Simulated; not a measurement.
# Co2W4B4, PBE: a self-consistent calculation at fixed positions

Program: an electronic-structure code (development build), plane waves with its own PAW datasets. The cell is strained, with displaced atoms. It was generated, and needn't be a real material.

## Input

Lengths are in Å, energies in eV and positions fractional. Keys for the starting density, mixing and convergence are left out.

```yaml
crystal:
  lattice:
    - [0.042532, 0.040639, 6.342152]
    - [3.490926, -2.269359, 1.594622]
    - [3.537089, 2.361239, 1.623813]
  atoms:
    - { symbol: Co, position: [0.012809, 0.998224, 0.977607] }
    - { symbol: Co, position: [0.515767, 0.004499, 0.974985] }
    - { symbol: W, position: [0.391464, 0.755472, 0.682765] }
    - { symbol: W, position: [0.888197, 0.724048, 0.701939] }
    - { symbol: W, position: [0.088415, 0.280089, 0.314154] }
    - { symbol: W, position: [0.596465, 0.287774, 0.277502] }
    - { symbol: B, position: [0.227109, 0.737143, 0.266897] }
    - { symbol: B, position: [0.74931, 0.709639, 0.283096] }
    - { symbol: B, position: [0.266233, 0.285001, 0.729601] }
    - { symbol: B, position: [0.779969, 0.306598, 0.686203] }
kpoints:
  mp_grid: { grid: [3, 5, 5], shift: [0.0, 0.0, 0.0] }
magnetization:
  spin_polarized: false
scf:
  occupations: { method: fermi_dirac }
  lower_state_search: "off"
hamiltonian:
  pseudopotentials: { kind: paw }
  xc: pbe
basis:
  ecutwfc: 420
```

## Result

- Free energy: -52418.1051 eV per cell, -5241.8105 eV per atom (its zero depends on the PAW datasets)
- Energy extrapolated to zero smearing: -52418.0240 eV per cell
- Valence electrons: 102
- k-points at the start of the run: 38
- Spin: not polarised

Electrons near each atom are the smooth valence density's integral over a sphere (radii in Å: Co 1.39, W 1.40, B 1.15). The spheres may overlap, only waves up to 11 Å⁻¹ are summed, and the values aren't ionic charges.

| Atom | Electrons |
|---|---|
| Co 1 | 17.97 |
| Co 2 | 17.80 |
| W 3 | 12.81 |
| W 4 | 12.84 |
| W 5 | 12.91 |
| W 6 | 12.72 |
| B 7 | 3.21 |
| B 8 | 3.27 |
| B 9 | 3.21 |
| B 10 | 3.41 |

Long-wave Fourier components of the smooth valence density, as its integral over the cell times exp(-iG·r), in electrons:

| h k l | d, Å | Re | Im |
|---|---|---|---|
| 1 0 0 | 5.748 | 0.75 | 0.96 |
| 0 0 1 | 3.898 | 14.4 | 3.73 |
| 0 1 0 | 3.827 | 21.4 | 0.13 |
| 1 1 1 | 3.784 | 1.89 | 0.82 |
| 1 0 1 | 3.655 | -0.62 | 1.26 |
| 1 1 0 | 3.585 | -0.87 | -1.59 |
| 0 1 1 | 3.503 | 3.03 | 4.93 |
| 1 0 -1 | 2.920 | -1.08 | 0.93 |
| 2 1 1 | 2.903 | 24.3 | -0.19 |
| 1 -1 0 | 2.896 | -1.10 | -1.49 |
| 2 0 0 | 2.874 | 27.5 | -3.11 |
| 2 0 1 | 2.631 | -1.15 | -4.50 |
| 2 1 0 | 2.601 | 0.89 | -5.60 |
| 1 -1 -1 | 2.550 | 0.26 | -1.11 |

This state isn't known to be the ground state.
